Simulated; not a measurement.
# Pr2O2FCl, r2SCAN: a self-consistent calculation at fixed positions

Program: an electronic-structure code (development build), plane waves with its own PAW datasets. The cell is a crystal's, with a point defect. It was generated, and needn't be a real material.

## Input

Lengths are in Å, energies in eV and positions fractional. Keys for the starting density, mixing and convergence are left out.

```yaml
crystal:
  lattice:
    - [3.932374, -0.018705, 0.014297]
    - [-0.018705, 3.863195, 0.061287]
    - [0.024033, 0.103028, 6.536155]
  atoms:
    - { symbol: Pr, position: [0.035763, 0.503619, 0.183778] }
    - { symbol: Pr, position: [0.533545, 0.029537, 0.813036] }
    - { symbol: O, position: [0.025453, 0.010737, 0.003466] }
    - { symbol: O, position: [0.487333, 0.496926, 0.990392] }
    - { symbol: F, position: [0.980964, 0.501542, 0.641921] }
    - { symbol: Cl, position: [0.480948, 0.974787, 0.359369] }
kpoints:
  mp_grid: { grid: [5, 5, 3], shift: [0.0, 0.0, 0.0] }
magnetization:
  spin_polarized: false
scf:
  occupations: { method: fermi_dirac, width: 0.0144 }
  lower_state_search: standard
hamiltonian:
  pseudopotentials: { kind: paw }
  xc: r2scan
basis:
  ecutwfc: 500
```

## Result

- Free energy: -16937.8665 eV per cell, -2822.9777 eV per atom (its zero depends on the PAW datasets)
- Energy extrapolated to zero smearing: -16937.8572 eV per cell
- Valence electrons: 52
- k-points at the start of the run: 38
- Spin: not polarised

Electrons near each atom are the smooth valence density's integral over a sphere (radii in Å: Pr 1.40, O 0.95, F 0.96, Cl 1.28). The spheres may overlap, only waves up to 11 Å⁻¹ are summed, and the values aren't ionic charges.

| Atom | Electrons |
|---|---|
| Pr 1 | 10.56 |
| Pr 2 | 10.48 |
| O 3 | 5.79 |
| O 4 | 5.81 |
| F 5 | 6.68 |
| Cl 6 | 6.33 |

Long-wave Fourier components of the smooth valence density, as its integral over the cell times exp(-iG·r), in electrons:

| h k l | d, Å | Re | Im |
|---|---|---|---|
| 0 0 1 | 6.534 | 11.7 | 0.84 |
| 1 0 0 | 3.932 | 1.41 | -1.17 |
| 0 1 0 | 3.862 | -1.71 | -0.85 |
| 1 0 1 | 3.380 | -4.54 | -5.79 |
| 0 1 1 | 3.372 | 2.66 | 2.45 |
| 1 0 -1 | 3.358 | 2.50 | 3.04 |
| 0 1 -1 | 3.279 | -0.66 | -4.78 |
| 0 0 2 | 3.267 | -1.02 | -1.58 |
| 1 -1 0 | 2.769 | -9.66 | 0.42 |
| 1 1 0 | 2.742 | -9.03 | 1.13 |
| 1 -1 -1 | 2.565 | 8.31 | 2.38 |
| 1 1 1 | 2.554 | 8.75 | -0.20 |
| 0 1 2 | 2.534 | 0.76 | 13.0 |
| 1 -1 1 | 2.534 | 10.7 | -1.18 |

This state isn't known to be the ground state.
